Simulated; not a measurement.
# Ni4Y2, a composed functional +U: a self-consistent calculation at fixed positions

Program: an electronic-structure code (development build), plane waves with its own PAW datasets. The cell matches entry 1538213 of the Crystallography Open Database, at 1.044 times its volume per atom.

## Input

Lengths are in Å, energies in eV and positions fractional. Keys for the starting density, mixing and convergence are left out.

```yaml
crystal:
  lattice:
    - [0.0, 3.64194522, 3.64194522]
    - [3.64194522, 0.0, 3.64194522]
    - [3.64194522, 3.64194522, 0.0]
  atoms:
    - { symbol: Ni, position: [0.625, 0.625, 0.625] }
    - { symbol: Ni, position: [0.125, 0.625, 0.625] }
    - { symbol: Ni, position: [0.625, 0.625, 0.125] }
    - { symbol: Ni, position: [0.625, 0.125, 0.625] }
    - { symbol: "Y", position: [0.0, 0.0, 0.0] }
    - { symbol: "Y", position: [0.25, 0.25, 0.25] }
kpoints:
  mp_grid: { grid: [4, 4, 4], shift: [0.0, 0.0, 0.0] }
magnetization:
  spin_polarized: false
scf:
  occupations: { method: fermi_dirac }
  lower_state_search: "off"
hamiltonian:
  pseudopotentials: { kind: paw }
  xc: { exchange: { rpw86: 0.63, slater: 0.37 }, correlation: lyp }
  hubbard:
    projectors: all-electron-ortho-atomic
    sites: [{ species: Ni, l: d, u: 3.57, j: 0.72 }]
basis:
  ecutwfc: 420
```

## Result

- Free energy: -30917.9714 eV per cell, -5152.9952 eV per atom (its zero depends on the PAW datasets)
- Energy extrapolated to zero smearing: -30917.9236 eV per cell
- Valence electrons: 94
- k-points at the start of the run: 8
- Spin: not polarised

Electrons near each atom are the smooth valence density's integral over a sphere (radii in Å: Ni 1.38, Y 1.40). The spheres may overlap, only waves up to 11 Å⁻¹ are summed, and the values aren't ionic charges.

| Atom | Electrons |
|---|---|
| Ni 1 | 17.73 |
| Ni 2 | 17.73 |
| Ni 3 | 17.73 |
| Ni 4 | 17.73 |
| Y 5 | 9.02 |
| Y 6 | 9.02 |

Eigenvalues of the Hubbard occupation matrices (for one spin):

- Ni 1 3d: 0.87 0.87 0.91 0.92 0.92
- Ni 2 3d: 0.87 0.87 0.91 0.92 0.92
- Ni 3 3d: 0.87 0.87 0.91 0.92 0.92
- Ni 4 3d: 0.87 0.87 0.91 0.92 0.92

Long-wave Fourier components of the smooth valence density, as its integral over the cell times exp(-iG·r), in electrons:

| h k l | d, Å | Re | Im |
|---|---|---|---|
| 0 0 1 | 4.205 | -14.8 | 14.8 |
| 0 1 0 | 4.205 | -14.8 | 14.8 |
| 1 0 0 | 4.205 | -14.8 | 14.8 |
| 1 1 1 | 4.205 | -14.8 | -14.8 |
| 0 1 -1 | 2.575 | 8.58 | 0.00 |
| 1 0 -1 | 2.575 | 8.58 | 0.00 |
| 1 1 2 | 2.575 | 8.58 | 0.00 |
| 1 2 1 | 2.575 | 8.58 | 0.00 |
| 1 -1 0 | 2.575 | 8.58 | 0.00 |
| 2 1 1 | 2.575 | 8.58 | 0.00 |
| 0 1 2 | 2.196 | 19.4 | 19.4 |
| 0 2 1 | 2.196 | 19.4 | 19.4 |
| 1 0 2 | 2.196 | 19.4 | 19.4 |
| 1 1 -1 | 2.196 | 19.4 | -19.4 |

This state isn't known to be the ground state.
